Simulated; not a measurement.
# Pt4Si4, r2SCAN: a self-consistent calculation at fixed positions

Program: an electronic-structure code (development build), plane waves with its own PAW datasets. The cell is a known structure type with other elements put in, then strained and with its atoms displaced. It was generated, and needn't be a real material.

## Input

Lengths are in Å, energies in eV and positions fractional. Keys for the starting density, mixing and convergence are left out.

```yaml
crystal:
  lattice:
    - [5.59871, -0.028806, -0.001107]
    - [-0.018621, 3.625033, 0.005613]
    - [-0.001177, 0.009237, 5.959137]
  atoms:
    - { symbol: Pt, position: [0.982042, 0.257963, 0.18613] }
    - { symbol: Pt, position: [0.513104, 0.820165, 0.703181] }
    - { symbol: Pt, position: [0.515978, 0.263377, 0.317227] }
    - { symbol: Pt, position: [0.020848, 0.74742, 0.81072] }
    - { symbol: Si, position: [0.191305, 0.222711, 0.588173] }
    - { symbol: Si, position: [0.315702, 0.785264, 0.095741] }
    - { symbol: Si, position: [0.658887, 0.237775, 0.883585] }
    - { symbol: Si, position: [0.80239, 0.736642, 0.408608] }
kpoints:
  mp_grid: { grid: [3, 5, 3], shift: [0.0, 0.0, 0.0] }
magnetization:
  spin_polarized: false
scf:
  occupations: { method: fermi_dirac }
  lower_state_search: "off"
hamiltonian:
  pseudopotentials: { kind: paw }
  xc: r2scan
basis:
  ecutwfc: 500
```

## Result

- Free energy: -52707.2697 eV per cell, -6588.4087 eV per atom (its zero depends on the PAW datasets)
- Energy extrapolated to zero smearing: -52707.2279 eV per cell
- Valence electrons: 88
- k-points at the start of the run: 23
- Spin: not polarised

Electrons near each atom are the smooth valence density's integral over a sphere (radii in Å: Pt 1.40, Si 1.40). The spheres may overlap, only waves up to 11 Å⁻¹ are summed, and the values aren't ionic charges.

| Atom | Electrons |
|---|---|
| Pt 1 | 17.24 |
| Pt 2 | 17.62 |
| Pt 3 | 17.36 |
| Pt 4 | 17.29 |
| Si 5 | 3.70 |
| Si 6 | 3.63 |
| Si 7 | 4.19 |
| Si 8 | 3.78 |

Long-wave Fourier components of the smooth valence density, as the integral over the cell of the density times exp(-iG·r), in electrons:

| h k l | d, Å | Re | Im |
|---|---|---|---|
| 0 0 1 | 5.959 | 0.66 | 1.04 |
| 1 0 0 | 5.598 | -0.77 | 2.37 |
| 1 0 -1 | 4.081 | 14.0 | -0.43 |
| 1 0 1 | 4.080 | 20.2 | -1.98 |
| 0 1 0 | 3.625 | 4.16 | -1.17 |
| 0 1 1 | 3.101 | -39.0 | 7.48 |
| 0 1 -1 | 3.093 | 36.8 | -4.38 |
| 1 -1 0 | 3.057 | -7.48 | -1.27 |
| 1 1 0 | 3.029 | -1.84 | 0.99 |
| 0 0 2 | 2.980 | -30.2 | 1.92 |
| 2 0 0 | 2.799 | 37.5 | -4.36 |
| 1 -1 -1 | 2.723 | -2.61 | 4.66 |
| 1 -1 1 | 2.717 | -2.08 | -1.58 |
| 1 1 1 | 2.703 | 1.94 | -7.35 |

This state isn't known to be the ground state.
